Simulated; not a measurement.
# Yb4Cd2Sb4, r2SCAN: a self-consistent calculation at fixed positions

Program: an electronic-structure code (development build), plane waves with its own PAW datasets. The cell is a slab in vacuum. It was generated, and needn't be a real material.

## Input

Lengths are in Å, energies in eV and positions fractional. Keys for the starting density, mixing and convergence are left out.

```yaml
crystal:
  lattice:
    - [8.681441, 0.0, 0.0]
    - [-1.164058, -9.05366, 0.0]
    - [0.0, 0.0, 13.92396]
  atoms:
    - { symbol: Yb, position: [0.463508, 0.3825, 0.010682] }
    - { symbol: Yb, position: [0.698627, 0.674951, 0.253058] }
    - { symbol: Yb, position: [0.645876, 0.097985, 0.135036] }
    - { symbol: Yb, position: [0.240762, 0.952569, 0.020571] }
    - { symbol: Cd, position: [0.376782, 0.911592, 0.264099] }
    - { symbol: Cd, position: [0.048063, 0.246341, 0.055939] }
    - { symbol: Sb, position: [0.93139, 0.918705, 0.091757] }
    - { symbol: Sb, position: [0.296583, 0.187525, 0.202835] }
    - { symbol: Sb, position: [0.817729, 0.406589, 0.161047] }
    - { symbol: Sb, position: [0.353969, 0.689484, 0.130735] }
kpoints:
  mp_grid: { grid: [2, 2, 1], shift: [0.0, 0.5, 0.0] }
magnetization:
  spin_polarized: false
scf:
  occupations: { method: fermi_dirac }
  lower_state_search: standard
hamiltonian:
  pseudopotentials: { kind: paw }
  xc: r2scan
basis:
  ecutwfc: 500
```

## Result

- Free energy: -97754.5169 eV per cell, -9775.4517 eV per atom (its zero depends on the PAW datasets)
- Energy extrapolated to zero smearing: -97754.2931 eV per cell
- Valence electrons: 196
- k-points at the start of the run: 2
- Spin: not polarised

Electrons near each atom are the smooth valence density's integral over a sphere (radii in Å: Yb 1.40, Cd 1.40, Sb 1.40). The spheres may overlap, only waves up to 11 Å⁻¹ are summed, and the values aren't ionic charges.

| Atom | Electrons |
|---|---|
| Yb 1 | 21.89 |
| Yb 2 | 21.91 |
| Yb 3 | 21.94 |
| Yb 4 | 22.00 |
| Cd 5 | 18.71 |
| Cd 6 | 18.61 |
| Sb 7 | 13.10 |
| Sb 8 | 13.02 |
| Sb 9 | 13.09 |
| Sb 10 | 13.08 |

Long-wave Fourier components of the smooth valence density, as its integral over the cell times exp(-iG·r), in electrons:

| h k l | d, Å | Re | Im |
|---|---|---|---|
| 0 0 1 | 13.924 | 113 | -117 |
| 0 1 0 | 9.054 | 30.4 | -11.5 |
| 1 0 0 | 8.611 | -30.7 | -13.2 |
| 0 1 1 | 7.590 | 25.4 | -47.8 |
| 0 1 -1 | 7.590 | 10.1 | -9.65 |
| 1 0 1 | 7.323 | 4.69 | 4.58 |
| 1 0 -1 | 7.323 | -13.5 | -43.0 |
| 0 0 2 | 6.962 | 1.64 | -84.0 |
| 1 -1 0 | 6.679 | 7.78 | -20.0 |
| 1 -1 1 | 6.022 | 4.17 | -2.90 |
| 1 -1 -1 | 6.022 | 16.2 | -16.5 |
| 1 1 0 | 5.876 | 3.76 | -37.7 |
| 0 1 2 | 5.519 | -18.5 | -49.4 |
| 0 1 -2 | 5.519 | 23.5 | -16.6 |

This state isn't known to be the ground state.
